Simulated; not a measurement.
# C2S3Ru, r2SCAN: a self-consistent calculation at fixed positions

Program: an electronic-structure code (development build), plane waves with its own PAW datasets. The cell is a crystal's, with a point defect. It was generated, and needn't be a real material.

## Input

Lengths are in Å, energies in eV and positions fractional. Keys for the starting density, mixing and convergence are left out.

```yaml
crystal:
  lattice:
    - [3.01845, 2.633328, -0.000278]
    - [3.018712, -2.633627, -0.001396]
    - [0.002347, -0.001794, -8.443938]
  atoms:
    - { symbol: C, position: [0.997368, 0.991408, 0.498628] }
    - { symbol: C, position: [0.508833, 0.508666, 0.011258] }
    - { symbol: S, position: [0.202469, 0.784709, 0.865265] }
    - { symbol: Ru, position: [0.309739, 0.689714, 0.370503] }
    - { symbol: S, position: [0.809225, 0.16911, 0.12257] }
    - { symbol: S, position: [0.723238, 0.30261, 0.621955] }
kpoints:
  mp_grid: { grid: [5, 5, 2], shift: [0.5, 0.5, 0.0] }
magnetization:
  spin_polarized: false
scf:
  occupations: { method: fermi_dirac, width: 0.0119 }
  lower_state_search: "off"
hamiltonian:
  pseudopotentials: { kind: paw }
  xc: r2scan
total_charge: -2
basis:
  ecutwfc: 500
```

## Result

- Free energy: -9091.0962 eV per cell, -1515.1827 eV per atom (its zero depends on the PAW datasets)
- Energy extrapolated to zero smearing: -9091.0943 eV per cell
- Valence electrons: 44
- k-points at the start of the run: 26
- Spin: not polarised

Electrons near each atom are the smooth valence density's integral over a sphere (radii in Å: C 1.06, S 1.32, Ru 1.40). The spheres may overlap, only waves up to 11 Å⁻¹ are summed, and the values aren't ionic charges.

| Atom | Electrons |
|---|---|
| C 1 | 3.60 |
| C 2 | 3.42 |
| S 3 | 5.24 |
| Ru 4 | 15.01 |
| S 5 | 5.22 |
| S 6 | 5.37 |

Long-wave Fourier components of the smooth valence density, as its integral over the cell times exp(-iG·r), in electrons:

| h k l | d, Å | Re | Im |
|---|---|---|---|
| 0 0 1 | 8.444 | -6.69 | -7.07 |
| 0 0 2 | 4.222 | 5.10 | 7.92 |
| 0 1 0 | 3.969 | -2.85 | 8.26 |
| 1 0 0 | 3.969 | -2.40 | -7.34 |
| 0 1 1 | 3.593 | 5.20 | -3.10 |
| 1 0 1 | 3.592 | -5.85 | 7.53 |
| 1 0 -1 | 3.592 | 4.65 | 2.51 |
| 0 1 -1 | 3.591 | -5.35 | -6.48 |
| 1 1 0 | 3.019 | 21.5 | 0.06 |
| 0 1 2 | 2.893 | -15.3 | -3.40 |
| 1 0 2 | 2.892 | 15.8 | -1.67 |
| 1 0 -2 | 2.892 | -15.5 | 3.71 |
| 0 1 -2 | 2.891 | 15.6 | 2.24 |
| 1 1 1 | 2.843 | -4.56 | -4.93 |

This state isn't known to be the ground state.
